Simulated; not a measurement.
# O9Ta2Na2Ca3, PBE: a self-consistent calculation at fixed positions

Program: an electronic-structure code (development build), plane waves with its own PAW datasets. The cell is disordered. It was generated, and needn't be a real material.

## Input

Lengths are in Å, energies in eV and positions fractional. Keys for the starting density, mixing and convergence are left out.

```yaml
crystal:
  lattice:
    - [6.235371, -0.871043, 0.142599]
    - [0.061559, 6.199598, -0.31237]
    - [0.676473, -0.655399, 5.889155]
  atoms:
    - { symbol: O, position: [0.963095, 0.863851, 0.554749] }
    - { symbol: O, position: [0.017297, 0.601811, 0.527101] }
    - { symbol: O, position: [0.560191, 0.808289, 0.477528] }
    - { symbol: O, position: [0.096119, 0.109454, 0.048088] }
    - { symbol: O, position: [0.123103, 0.95992, 0.783482] }
    - { symbol: O, position: [0.92037, 0.871072, 0.108549] }
    - { symbol: O, position: [0.065046, 0.324355, 0.911567] }
    - { symbol: O, position: [0.878798, 0.845916, 0.831436] }
    - { symbol: O, position: [0.560817, 0.750661, 0.054946] }
    - { symbol: Ta, position: [0.732739, 0.499927, 0.806064] }
    - { symbol: Ta, position: [0.694238, 0.115627, 0.046224] }
    - { symbol: Na, position: [0.437306, 0.138122, 0.647287] }
    - { symbol: Na, position: [0.026809, 0.230888, 0.522943] }
    - { symbol: Ca, position: [0.302951, 0.640399, 0.75565] }
    - { symbol: Ca, position: [0.249475, 0.878127, 0.24817] }
    - { symbol: Ca, position: [0.348884, 0.410459, 0.163241] }
kpoints:
  mp_grid: { grid: [3, 3, 3], shift: [0.0, 0.0, 0.0] }
magnetization:
  spin_polarized: false
scf:
  occupations: { method: fermi_dirac }
  lower_state_search: "off"
hamiltonian:
  pseudopotentials: { kind: paw }
  xc: pbe
basis:
  ecutwfc: 420
```

## Result

- Free energy: -33372.0999 eV per cell, -2085.7562 eV per atom (its zero depends on the PAW datasets)
- Energy extrapolated to zero smearing: -33371.9232 eV per cell
- Valence electrons: 128
- k-points at the start of the run: 14
- Spin: not polarised

Electrons near each atom are the smooth valence density's integral over a sphere (radii in Å: O 0.95, Ta 1.40, Na 1.40, Ca 1.40). The spheres may overlap, only waves up to 11 Å⁻¹ are summed, and the values aren't ionic charges.

| Atom | Electrons |
|---|---|
| O 1 | 5.49 |
| O 2 | 5.54 |
| O 3 | 5.42 |
| O 4 | 5.54 |
| O 5 | 5.56 |
| O 6 | 5.53 |
| O 7 | 5.52 |
| O 8 | 5.61 |
| O 9 | 5.60 |
| Ta 10 | 10.96 |
| Ta 11 | 10.85 |
| Na 12 | 8.59 |
| Na 13 | 8.53 |
| Ca 14 | 8.67 |
| Ca 15 | 8.69 |
| Ca 16 | 8.66 |

Long-wave Fourier components of the smooth valence density, as its integral over the cell times exp(-iG·r), in electrons:

| h k l | d, Å | Re | Im |
|---|---|---|---|
| 1 0 0 | 6.190 | 10.8 | -4.56 |
| 0 1 0 | 6.093 | 12.4 | 6.22 |
| 0 0 1 | 5.837 | 12.5 | 15.5 |
| 1 -1 0 | 4.598 | 9.79 | 2.01 |
| 1 0 1 | 4.558 | -10.3 | 15.5 |
| 0 1 -1 | 4.550 | 2.38 | 2.80 |
| 1 1 0 | 4.125 | 4.36 | -1.62 |
| 1 -1 1 | 4.037 | 19.1 | 5.28 |
| 1 0 -1 | 3.992 | 1.56 | 1.45 |
| 0 1 1 | 3.945 | 2.10 | -12.4 |
| 1 1 -1 | 3.381 | 6.47 | 5.15 |
| 1 1 1 | 3.356 | 13.2 | 0.82 |
| 1 -1 -1 | 3.298 | -0.39 | 6.45 |
| 2 0 0 | 3.095 | 9.79 | -3.34 |

This state isn't known to be the ground state.
